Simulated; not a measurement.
# SrO2Fe, HSE06: a self-consistent calculation at fixed positions

Program: an electronic-structure code (development build), plane waves with its own PAW datasets. The cell is a crystal's, with a point defect. It was generated, and needn't be a real material.

## Input

Lengths are in Å, energies in eV and positions fractional. Keys for the starting density, mixing and convergence are left out.

```yaml
crystal:
  lattice:
    - [3.838735, 0.022674, -0.0417]
    - [0.022674, 3.933247, -0.0891]
    - [-0.036306, -0.077575, 3.34447]
  atoms:
    - { symbol: Sr, position: [0.499194, 0.504255, 0.507341] }
    - { symbol: O, position: [0.005363, 0.999911, 0.007769] }
    - { symbol: O, position: [0.503822, 0.002388, 0.997683] }
    - { symbol: Fe, position: [0.009787, 0.507011, 0.995084], spin: 4.0 }
kpoints:
  mp_grid: { grid: [3, 3, 3], shift: [0, 0, 0] }
magnetization:
  spin_polarized: true
scf:
  occupations: { method: cold, width: 0.0646 }
hamiltonian:
  pseudopotentials: { kind: paw }
  xc: hse06
basis:
  ecutwfc: 420
```

## Result

The hybrid ran on the mesh above. Its free energy and density were then corrected to a 5×5×5 mesh, by adding the change that a PBE run showed between the two meshes.

- Free energy: -9155.1860 eV per cell, -2288.7965 eV per atom (its zero depends on the PAW datasets)
- Valence electrons: 38
- k-points at the start of the run: 14
- Spin: collinear
- Total spin moment of the cell: about 3.4 μB

Electrons near each atom are the smooth valence density's integral over a sphere (radii in Å: Sr 1.40, O 0.95, Fe 1.40). The spheres may overlap, only waves up to 11 Å⁻¹ are summed, and the values aren't ionic charges. The spin moments are the program's own, from other spheres that don't overlap.

| Atom | Electrons | Spin moment, μB |
|---|---|---|
| Sr 1 | 8.44 | -0.08 |
| O 2 | 5.61 | 0.32 |
| O 3 | 5.56 | 0.47 |
| Fe 4 | 15.90 | 2.52 |

Long-wave Fourier components of the smooth valence density, as its integral over the cell times exp(-iG·r), in electrons:

| h k l | d, Å | Re | Im |
|---|---|---|---|
| 0 1 0 | 3.930 | -8.79 | 0.67 |
| 1 0 0 | 3.838 | 6.66 | -0.86 |
| 0 0 1 | 3.341 | 16.3 | 0.45 |
| 1 1 0 | 2.761 | -6.70 | 1.10 |
| 1 -1 0 | 2.731 | -6.76 | 0.21 |
| 0 1 -1 | 2.605 | 1.29 | 0.94 |
| 1 0 -1 | 2.547 | 13.9 | -0.55 |
| 1 0 1 | 2.494 | 13.6 | -0.74 |
| 0 1 1 | 2.490 | 0.95 | -0.31 |
| 1 1 -1 | 2.180 | -11.9 | 1.41 |
| 1 -1 1 | 2.132 | -11.7 | -0.37 |
| 1 -1 -1 | 2.098 | -11.4 | 0.35 |
| 1 1 1 | 2.080 | -11.3 | 0.65 |
| 0 2 0 | 1.965 | 16.6 | -0.96 |

This state isn't known to be the ground state. A hybrid can settle in a wrong state on a partly filled d or f shell, so these values are doubtful.
